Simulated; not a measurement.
# CuScO2, r2SCAN: a self-consistent calculation at fixed positions

Program: an electronic-structure code (development build), plane waves with its own PAW datasets. The cell is a known structure type with other elements put in, then strained and with its atoms displaced. It was generated, and needn't be a real material.

## Input

Lengths are in Å, energies in eV and positions fractional. Keys for the starting density, mixing and convergence are left out.

```yaml
crystal:
  lattice:
    - [1.529018, 2.888005, -0.0749]
    - [-1.67356, 2.971456, -0.142915]
    - [0.154793, -2.150275, 5.642578]
  atoms:
    - { symbol: Cu, position: [0.016, 0.001674, 0.000797] }
    - { symbol: Sc, position: [0.513611, 0.499326, 0.497643] }
    - { symbol: O, position: [0.085824, 0.093617, 0.301203] }
    - { symbol: O, position: [0.891175, 0.875599, 0.674957] }
kpoints:
  mp_grid: { grid: [7, 6, 3], shift: [0.0, 0.0, 0.5] }
magnetization:
  spin_polarized: false
scf:
  occupations: { method: fermi_dirac }
hamiltonian:
  pseudopotentials: { kind: paw }
  xc: r2scan
basis:
  ecutwfc: 500
```

## Result

- Free energy: -9913.7513 eV per cell, -2478.4378 eV per atom (its zero depends on the PAW datasets)
- Energy extrapolated to zero smearing: -9913.7513 eV per cell
- Valence electrons: 42
- k-points at the start of the run: 64
- Spin: not polarised

Electrons near each atom are the smooth valence density's integral over a sphere (radii in Å: Cu 1.40, Sc 1.40, O 0.95). The spheres may overlap, only waves up to 11 Å⁻¹ are summed, and the values aren't ionic charges.

| Atom | Electrons |
|---|---|
| Cu 1 | 19.49 |
| Sc 2 | 9.83 |
| O 3 | 5.85 |
| O 4 | 5.80 |

Long-wave Fourier components of the smooth valence density, as its integral over the cell times exp(-iG·r), in electrons:

| h k l | d, Å | Re | Im |
|---|---|---|---|
| 0 0 1 | 5.556 | 4.15 | -0.56 |
| 1 1 -1 | 2.913 | 15.2 | -0.27 |
| 0 1 0 | 2.791 | 14.8 | 0.48 |
| 0 0 2 | 2.778 | 14.1 | -0.87 |
| 0 1 -1 | 2.768 | 22.3 | -0.09 |
| 1 0 0 | 2.712 | 15.0 | -0.39 |
| 1 1 0 | 2.698 | 21.6 | -1.60 |
| 1 0 -1 | 2.612 | 20.7 | -1.85 |
| 1 1 -2 | 2.476 | 11.5 | -2.06 |
| 1 0 1 | 2.294 | 11.3 | -2.58 |
| 0 1 1 | 2.288 | 11.1 | -1.20 |
| 0 1 -2 | 2.250 | 0.60 | 0.48 |
| 1 1 1 | 2.124 | 1.07 | -2.70 |
| 1 0 -2 | 2.122 | 1.05 | -0.09 |

This state isn't known to be the ground state.
